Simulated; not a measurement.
# PbMn6O8, PBE +U: a self-consistent calculation at fixed positions

Program: an electronic-structure code (development build), plane waves with its own PAW datasets. The cell is a known structure type with other elements put in, at an estimated volume. It was generated, and needn't be a real material.

## Input

Lengths are in Å, energies in eV and positions fractional. Keys for the starting density, mixing and convergence are left out.

```yaml
crystal:
  lattice:
    - [0.0, 4.36740487, 4.36740487]
    - [4.36740487, 0.0, 4.36740487]
    - [4.36740487, 4.36740487, 0.0]
  atoms:
    - { symbol: Pb, position: [0.0, 0.0, 0.0] }
    - { symbol: Mn, position: [0.5, 0.0, 0.0] }
    - { symbol: Mn, position: [0.5, 0.0, 0.5] }
    - { symbol: Mn, position: [0.0, 0.5, 0.5] }
    - { symbol: Mn, position: [0.0, 0.5, 0.0] }
    - { symbol: Mn, position: [0.5, 0.5, 0.0] }
    - { symbol: Mn, position: [0.0, 0.0, 0.5] }
    - { symbol: O, position: [0.25, 0.25, 0.25] }
    - { symbol: O, position: [0.75, 0.75, 0.75] }
    - { symbol: O, position: [0.748, 0.252, 0.252] }
    - { symbol: O, position: [0.252, 0.748, 0.252] }
    - { symbol: O, position: [0.252, 0.748, 0.748] }
    - { symbol: O, position: [0.748, 0.252, 0.748] }
    - { symbol: O, position: [0.252, 0.252, 0.748] }
    - { symbol: O, position: [0.748, 0.748, 0.252] }
kpoints:
  mp_grid: { grid: [4, 4, 4], shift: [0.0, 0.0, 0.0] }
magnetization:
  spin_polarized: true
scf:
  occupations: { method: fermi_dirac }
hamiltonian:
  pseudopotentials: { kind: paw }
  xc: pbe
  hubbard:
    projectors: all-electron-ortho-atomic
    sites: [{ species: Mn, l: d, u_eff: 6.67 }]
basis:
  ecutwfc: 420
```

## Result

- Free energy: -39828.3615 eV per cell, -2655.2241 eV per atom (its zero depends on the PAW datasets)
- Energy extrapolated to zero smearing: -39828.3612 eV per cell
- Valence electrons: 152
- k-points at the start of the run: 36 (the crystal's symmetry wasn't imposed)
- Spin: collinear
- Total spin moment of the cell: about 0.0 μB

Electrons near each atom are the smooth valence density's integral over a sphere (radii in Å: Pb 1.40, Mn 1.40, O 0.95). The spheres may overlap, only waves up to 11 Å⁻¹ are summed, and the values aren't ionic charges. The spin moments are the program's own, from other spheres that don't overlap.

| Atom | Electrons | Spin moment, μB |
|---|---|---|
| Pb 1 | 12.36 | 0.00 |
| Mn 2 | 14.25 | 4.25 |
| Mn 3 | 14.25 | -4.25 |
| Mn 4 | 14.25 | -4.25 |
| Mn 5 | 14.25 | 4.25 |
| Mn 6 | 14.25 | -4.25 |
| Mn 7 | 14.25 | 4.25 |
| O 8 | 5.76 | 0.00 |
| O 9 | 5.76 | 0.00 |
| O 10 | 5.70 | 0.00 |
| O 11 | 5.70 | 0.00 |
| O 12 | 5.70 | 0.00 |
| O 13 | 5.70 | 0.00 |
| O 14 | 5.70 | 0.00 |
| O 15 | 5.70 | 0.00 |

Long-wave Fourier components of the smooth valence density, as its integral over the cell times exp(-iG·r), in electrons:

| h k l | d, Å | Re | Im |
|---|---|---|---|
| 0 0 1 | 5.043 | 10.2 | 0.00 |
| 0 1 0 | 5.043 | 10.2 | 0.00 |
| 1 0 0 | 5.043 | 10.2 | 0.00 |
| 1 1 1 | 5.043 | 10.2 | 0.00 |
| 0 1 1 | 4.367 | -14.4 | 0.00 |
| 1 0 1 | 4.367 | -14.4 | 0.00 |
| 1 1 0 | 4.367 | -14.4 | 0.00 |
| 0 1 -1 | 3.088 | -13.2 | 0.00 |
| 1 0 -1 | 3.088 | -13.2 | 0.00 |
| 1 1 2 | 3.088 | -13.2 | 0.00 |
| 1 -1 0 | 3.088 | -13.2 | 0.00 |
| 1 2 1 | 3.088 | -13.2 | 0.00 |
| 2 1 1 | 3.088 | -13.2 | 0.00 |
| 0 1 2 | 2.634 | 6.53 | 0.00 |

This state isn't known to be the ground state.
